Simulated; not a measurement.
# Se8P2Cd6, a composed functional: a self-consistent calculation at fixed positions

Program: an electronic-structure code (development build), plane waves with its own PAW datasets. The cell is a known structure type with other elements put in, at an estimated volume. It was generated, and needn't be a real material.

## Input

Lengths are in Å, energies in eV and positions fractional. Keys for the starting density, mixing and convergence are left out.

```yaml
crystal:
  lattice:
    - [7.978126, 0.0, 0.0]
    - [0.0, 6.910433, 0.0]
    - [0.0, 0.0, 6.618866]
  atoms:
    - { symbol: Se, position: [0.5, 0.35974, 0.13075] }
    - { symbol: Se, position: [0.0, 0.64026, 0.63075] }
    - { symbol: Se, position: [0.2565, 0.13423, 0.63259] }
    - { symbol: Se, position: [0.2435, 0.86577, 0.13259] }
    - { symbol: Se, position: [0.7435, 0.13423, 0.63259] }
    - { symbol: Se, position: [0.7565, 0.86577, 0.13259] }
    - { symbol: P, position: [0.5, 0.67035, 0.9906] }
    - { symbol: P, position: [0.0, 0.32965, 0.4906] }
    - { symbol: Cd, position: [0.5, 0.35189, 0.49937] }
    - { symbol: Cd, position: [0.0, 0.64811, 0.99937] }
    - { symbol: Se, position: [0.5, 0.68123, 0.65521] }
    - { symbol: Se, position: [0.0, 0.31877, 0.15521] }
    - { symbol: Cd, position: [0.2536, 0.17207, 0.9864] }
    - { symbol: Cd, position: [0.2464, 0.82793, 0.4864] }
    - { symbol: Cd, position: [0.7464, 0.17207, 0.9864] }
    - { symbol: Cd, position: [0.7536, 0.82793, 0.4864] }
kpoints:
  mp_grid: { grid: [3, 3, 3], shift: [0.5, 0.5, 0.0] }
magnetization:
  spin_polarized: false
scf:
  occupations: { method: fermi_dirac }
  lower_state_search: "off"
hamiltonian:
  pseudopotentials: { kind: paw }
  xc: { exchange: { b88: 0.52, pbe: 0.48 }, correlation: pbesol }
basis:
  ecutwfc: 420
```

## Result

- Free energy: -95007.2116 eV per cell, -5937.9507 eV per atom (its zero depends on the PAW datasets)
- Energy extrapolated to zero smearing: -95007.0944 eV per cell
- Valence electrons: 258
- k-points at the start of the run: 8
- Spin: not polarised

Electrons near each atom are the smooth valence density's integral over a sphere (radii in Å: Se 1.40, P 1.39, Cd 1.40). The spheres may overlap, only waves up to 11 Å⁻¹ are summed, and the values aren't ionic charges.

| Atom | Electrons |
|---|---|
| Se 1 | 15.30 |
| Se 2 | 15.30 |
| Se 3 | 15.37 |
| Se 4 | 15.37 |
| Se 5 | 15.37 |
| Se 6 | 15.37 |
| P 7 | 4.53 |
| P 8 | 4.53 |
| Cd 9 | 18.92 |
| Cd 10 | 18.92 |
| Se 11 | 15.36 |
| Se 12 | 15.36 |
| Cd 13 | 19.15 |
| Cd 14 | 19.15 |
| Cd 15 | 19.15 |
| Cd 16 | 19.15 |

Long-wave Fourier components of the smooth valence density, as its integral over the cell times exp(-iG·r), in electrons:

| h k l | d, Å | Re | Im |
|---|---|---|---|
| 0 1 0 | 6.910 | 16.9 | 0.00 |
| 1 1 0 | 5.223 | 0.00 | 20.8 |
| 1 -1 0 | 5.223 | 0.00 | -20.8 |
| 1 0 1 | 5.094 | 24.0 | -4.75 |
| 1 0 -1 | 5.094 | 24.0 | 4.75 |
| 0 1 1 | 4.780 | -1.01 | -27.0 |
| 0 1 -1 | 4.780 | 1.01 | -27.0 |
| 1 1 1 | 4.100 | -10.9 | -4.09 |
| 1 1 -1 | 4.100 | -10.9 | 4.09 |
| 1 -1 1 | 4.100 | -10.9 | -4.09 |
| 1 -1 -1 | 4.100 | -10.9 | 4.09 |
| 2 0 0 | 3.989 | -25.9 | 0.00 |
| 0 2 0 | 3.455 | -68.8 | 0.00 |
| 2 1 0 | 3.455 | -103 | 0.00 |

This state isn't known to be the ground state.
